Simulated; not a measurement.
# P2Co2V8, r2SCAN: a self-consistent calculation at fixed positions

Program: an electronic-structure code (development build), plane waves with its own PAW datasets. The cell is disordered. It was generated, and needn't be a real material.

## Input

Lengths are in Å, energies in eV and positions fractional. Keys for the starting density, mixing and convergence are left out.

```yaml
crystal:
  lattice:
    - [5.546729, 0.420029, 0.265649]
    - [0.52252, 5.706161, -1.194129]
    - [-0.381273, -0.541039, 5.624411]
  atoms:
    - { symbol: P, position: [0.651955, 0.051099, 0.246295] }
    - { symbol: P, position: [0.997352, 0.864806, 0.22014] }
    - { symbol: Co, position: [0.328701, 0.50633, 0.742726] }
    - { symbol: Co, position: [0.288708, 0.178478, 0.405217] }
    - { symbol: V, position: [0.922668, 0.175739, 0.627133] }
    - { symbol: V, position: [0.560503, 0.947731, 0.637099] }
    - { symbol: V, position: [0.401721, 0.282098, 0.041676] }
    - { symbol: V, position: [0.413094, 0.745672, 0.19583] }
    - { symbol: V, position: [0.959808, 0.211977, 0.094411] }
    - { symbol: V, position: [0.002004, 0.71138, 0.553342] }
    - { symbol: V, position: [0.792706, 0.615445, 0.907386] }
    - { symbol: V, position: [0.641999, 0.467044, 0.435356] }
kpoints:
  mp_grid: { grid: [3, 3, 4], shift: [0.5, 0.5, 0.5] }
magnetization:
  spin_polarized: false
scf:
  occupations: { method: fermi_dirac }
  lower_state_search: "off"
hamiltonian:
  pseudopotentials: { kind: paw }
  xc: r2scan
basis:
  ecutwfc: 500
```

## Result

- Free energy: -35113.2593 eV per cell, -2926.1049 eV per atom (its zero depends on the PAW datasets)
- Energy extrapolated to zero smearing: -35113.0112 eV per cell
- Valence electrons: 148
- k-points at the start of the run: 18
- Spin: not polarised

Electrons near each atom are the smooth valence density's integral over a sphere (radii in Å: P 1.39, Co 1.39, V 1.40). The spheres may overlap, only waves up to 11 Å⁻¹ are summed, and the values aren't ionic charges.

| Atom | Electrons |
|---|---|
| P 1 | 5.72 |
| P 2 | 5.49 |
| Co 3 | 16.77 |
| Co 4 | 17.28 |
| V 5 | 12.42 |
| V 6 | 12.24 |
| V 7 | 12.39 |
| V 8 | 12.56 |
| V 9 | 12.39 |
| V 10 | 12.28 |
| V 11 | 12.26 |
| V 12 | 12.56 |

Long-wave Fourier components of the smooth valence density, as its integral over the cell times exp(-iG·r), in electrons:

| h k l | d, Å | Re | Im |
|---|---|---|---|
| 0 1 0 | 5.516 | -9.13 | -12.7 |
| 1 0 0 | 5.503 | -10.7 | -6.16 |
| 0 0 1 | 5.398 | -15.5 | 1.70 |
| 0 1 -1 | 4.615 | 0.28 | 13.3 |
| 1 1 0 | 4.230 | -4.30 | -1.12 |
| 1 0 1 | 3.893 | -6.75 | 7.42 |
| 1 0 -1 | 3.815 | 5.50 | -3.00 |
| 1 1 -1 | 3.744 | 20.6 | -0.69 |
| 1 -1 0 | 3.630 | 17.2 | 3.97 |
| 0 1 1 | 3.382 | -16.2 | -12.7 |
| 1 -1 1 | 3.360 | -10.5 | 6.60 |
| 1 1 1 | 3.028 | -14.7 | -3.99 |
| 0 2 -1 | 2.825 | -12.2 | -22.2 |
| 0 1 -2 | 2.777 | -0.32 | 1.96 |

This state isn't known to be the ground state.
